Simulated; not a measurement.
# SK2Na2, a composed functional: a self-consistent calculation at fixed positions

Program: an electronic-structure code (development build), plane waves with its own PAW datasets. The cell is a crystal's, with a point defect. It was generated, and needn't be a real material.

## Input

Lengths are in Å, energies in eV and positions fractional. Keys for the starting density, mixing and convergence are left out.

```yaml
crystal:
  lattice:
    - [4.717503, -0.081788, 0.061641]
    - [-0.081788, 4.600468, 0.01125]
    - [0.100447, 0.018333, 7.507736]
  atoms:
    - { symbol: S, position: [0.225434, 0.244239, 0.196833] }
    - { symbol: K, position: [0.839762, 0.207592, 0.974472] }
    - { symbol: K, position: [0.276158, 0.741196, 0.021789] }
    - { symbol: Na, position: [0.21044, 0.242958, 0.659431] }
    - { symbol: Na, position: [0.719979, 0.795679, 0.356922] }
kpoints:
  mp_grid: { grid: [2, 2, 2], shift: [0, 0, 0] }
magnetization:
  spin_polarized: false
scf:
  occupations: { method: fermi_dirac }
hamiltonian:
  pseudopotentials: { kind: paw }
  xc: { exchange: pbesol, correlation: pbesol, exx: { coeff: 0.106 } }
basis:
  ecutwfc: 420
```

## Result

The hybrid ran on the mesh above. Its free energy and density were then corrected to a 4×4×3 mesh, by adding the change that a PBEsol run showed between the two meshes.

- Free energy: -6880.4365 eV per cell, -1376.0873 eV per atom (its zero depends on the PAW datasets)
- Valence electrons: 42
- k-points at the start of the run: 8
- Spin: not polarised

Electrons near each atom are the smooth valence density's integral over a sphere (radii in Å: S 1.32, K 1.40, Na 1.40). The spheres may overlap, only waves up to 11 Å⁻¹ are summed, and the values aren't ionic charges.

| Atom | Electrons |
|---|---|
| S 1 | 5.36 |
| K 2 | 8.01 |
| K 3 | 8.03 |
| Na 4 | 8.21 |
| Na 5 | 8.14 |

Long-wave Fourier components of the smooth valence density, as its integral over the cell times exp(-iG·r), in electrons:

| h k l | d, Å | Re | Im |
|---|---|---|---|
| 0 0 1 | 7.506 | 7.70 | -4.40 |
| 1 0 0 | 4.714 | 3.66 | -5.45 |
| 0 1 0 | 4.598 | 4.03 | -4.56 |
| 1 0 1 | 4.041 | 8.40 | -0.30 |
| 1 0 -1 | 3.945 | -3.76 | -5.55 |
| 0 1 1 | 3.931 | 9.36 | -2.77 |
| 0 1 -1 | 3.911 | -9.63 | -0.39 |
| 0 0 2 | 3.753 | 3.75 | -1.65 |
| 1 -1 0 | 3.351 | 6.95 | 10.2 |
| 1 1 0 | 3.235 | -5.79 | -4.00 |
| 1 -1 1 | 3.077 | -13.6 | 0.73 |
| 1 -1 -1 | 3.043 | -15.7 | 3.86 |
| 1 1 1 | 2.995 | 18.1 | 0.79 |
| 1 0 2 | 2.975 | -15.5 | 0.50 |

This state isn't known to be the ground state.
